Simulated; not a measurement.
# Cm2Cl6, PBE: a self-consistent calculation at fixed positions

Program: an electronic-structure code (development build), plane waves with its own PAW datasets. The cell is strained, with displaced atoms. It was generated, and needn't be a real material.

## Input

Lengths are in Å, energies in eV and positions fractional. Keys for the starting density, mixing and convergence are left out.

```yaml
crystal:
  lattice:
    - [3.56809, 6.498446, -0.035848]
    - [-3.58749, 6.509646, -0.185104]
    - [0.084704, -0.072395, 4.279401]
  atoms:
    - { symbol: Cm, position: [0.33814, 0.309603, 0.220479] }
    - { symbol: Cm, position: [0.64617, 0.665402, 0.724252] }
    - { symbol: Cl, position: [0.388168, 0.898439, 0.292713] }
    - { symbol: Cl, position: [0.084161, 0.296619, 0.759825] }
    - { symbol: Cl, position: [0.70406, 0.3733, 0.256568] }
    - { symbol: Cl, position: [0.622261, 0.079228, 0.764047] }
    - { symbol: Cl, position: [0.896451, 0.68221, 0.268815] }
    - { symbol: Cl, position: [0.300353, 0.614245, 0.755066] }
kpoints:
  mp_grid: { grid: [3, 3, 4], shift: [0.5, 0.5, 0.0] }
magnetization:
  spin_polarized: false
scf:
  occupations: { method: fermi_dirac }
  lower_state_search: "off"
hamiltonian:
  pseudopotentials: { kind: paw }
  xc: pbe
basis:
  ecutwfc: 420
```

## Result

- Free energy: -38871.5891 eV per cell, -4858.9486 eV per atom (its zero depends on the PAW datasets)
- Energy extrapolated to zero smearing: -38870.8063 eV per cell
- Valence electrons: 78
- k-points at the start of the run: 19
- Spin: not polarised

Electrons near each atom are the smooth valence density's integral over a sphere (radii in Å: Cm 1.40, Cl 1.28). The spheres may overlap, only waves up to 11 Å⁻¹ are summed, and the values aren't ionic charges.

| Atom | Electrons |
|---|---|
| Cm 1 | 15.30 |
| Cm 2 | 15.35 |
| Cl 3 | 6.27 |
| Cl 4 | 6.23 |
| Cl 5 | 6.22 |
| Cl 6 | 6.24 |
| Cl 7 | 6.23 |
| Cl 8 | 6.21 |

Long-wave Fourier components of the smooth valence density, as its integral over the cell times exp(-iG·r), in electrons:

| h k l | d, Å | Re | Im |
|---|---|---|---|
| 1 1 0 | 6.501 | -17.2 | -3.00 |
| 0 1 0 | 6.271 | -15.9 | -0.93 |
| 1 0 0 | 6.261 | -19.4 | 0.14 |
| 0 0 1 | 4.275 | -0.94 | 0.24 |
| 1 2 0 | 3.710 | 14.2 | 4.03 |
| 2 1 0 | 3.703 | 11.7 | 2.36 |
| 1 1 -1 | 3.629 | -11.8 | 2.01 |
| 0 1 -1 | 3.621 | 12.9 | -4.11 |
| 1 -1 0 | 3.576 | 11.9 | 0.40 |
| 1 0 1 | 3.562 | -10.2 | -3.61 |
| 1 1 1 | 3.518 | 11.2 | 7.08 |
| 1 0 -1 | 3.499 | 11.0 | -2.26 |
| 0 1 1 | 3.450 | -13.0 | -5.57 |
| 2 2 0 | 3.251 | -10.3 | -2.35 |

This state isn't known to be the ground state.
